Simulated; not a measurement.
# F6KZnCs2, r2SCAN: a self-consistent calculation at fixed positions

Program: an electronic-structure code (development build), plane waves with its own PAW datasets. The cell is a known structure type with other elements put in, then strained and with its atoms displaced. It was generated, and needn't be a real material.

## Input

Lengths are in Å, energies in eV and positions fractional. Keys for the starting density, mixing and convergence are left out.

```yaml
crystal:
  lattice:
    - [0.041009, 4.507096, 4.458215]
    - [4.580382, 0.061535, 4.437689]
    - [4.690917, 4.597105, -0.049001]
  atoms:
    - { symbol: F, position: [0.761155, 0.249525, 0.226514] }
    - { symbol: F, position: [0.225963, 0.778756, 0.226275] }
    - { symbol: F, position: [0.227176, 0.776879, 0.76168] }
    - { symbol: F, position: [0.781458, 0.243877, 0.761938] }
    - { symbol: F, position: [0.231053, 0.227126, 0.774143] }
    - { symbol: F, position: [0.769473, 0.772472, 0.227342] }
    - { symbol: K, position: [0.50367, 0.509659, 0.496725] }
    - { symbol: Zn, position: [0.005101, 0.98136, 0.018192] }
    - { symbol: Cs, position: [0.246193, 0.259578, 0.237796] }
    - { symbol: Cs, position: [0.752073, 0.749143, 0.756768] }
kpoints:
  mp_grid: { grid: [4, 4, 4], shift: [0.5, 0.0, 0.5] }
magnetization:
  spin_polarized: false
scf:
  occupations: { method: fermi_dirac }
  lower_state_search: "off"
hamiltonian:
  pseudopotentials: { kind: paw }
  xc: r2scan
basis:
  ecutwfc: 500
```

## Result

- Free energy: -21106.8922 eV per cell, -2110.6892 eV per atom (its zero depends on the PAW datasets)
- Energy extrapolated to zero smearing: -21106.7600 eV per cell
- Valence electrons: 81
- k-points at the start of the run: 32
- Spin: not polarised

Electrons near each atom are the smooth valence density's integral over a sphere (radii in Å: F 0.96, K 1.40, Zn 1.40, Cs 1.40). The spheres may overlap, only waves up to 11 Å⁻¹ are summed, and the values aren't ionic charges.

| Atom | Electrons |
|---|---|
| F 1 | 6.66 |
| F 2 | 6.69 |
| F 3 | 6.66 |
| F 4 | 6.64 |
| F 5 | 6.65 |
| F 6 | 6.69 |
| K 7 | 7.96 |
| Zn 8 | 11.28 |
| Cs 9 | 6.68 |
| Cs 10 | 6.67 |

Long-wave Fourier components of the smooth valence density, as its integral over the cell times exp(-iG·r), in electrons:

| h k l | d, Å | Re | Im |
|---|---|---|---|
| 0 0 1 | 5.331 | 8.59 | -1.19 |
| 1 1 1 | 5.255 | 7.55 | 0.00 |
| 1 0 0 | 5.194 | 8.55 | -0.16 |
| 0 1 0 | 5.164 | 7.04 | 1.42 |
| 0 1 1 | 4.613 | 18.8 | -0.03 |
| 1 0 1 | 4.519 | 19.0 | -0.98 |
| 1 1 0 | 4.472 | 18.9 | -1.29 |
| 1 1 2 | 3.283 | 10.2 | -1.59 |
| 1 0 -1 | 3.235 | 9.99 | -0.32 |
| 0 1 -1 | 3.188 | 9.66 | 1.00 |
| 1 2 1 | 3.187 | 9.57 | -0.50 |
| 1 -1 0 | 3.176 | 9.76 | -2.75 |
| 2 1 1 | 3.169 | 10.1 | 0.27 |
| 0 1 2 | 2.808 | 2.35 | -0.82 |

This state isn't known to be the ground state.
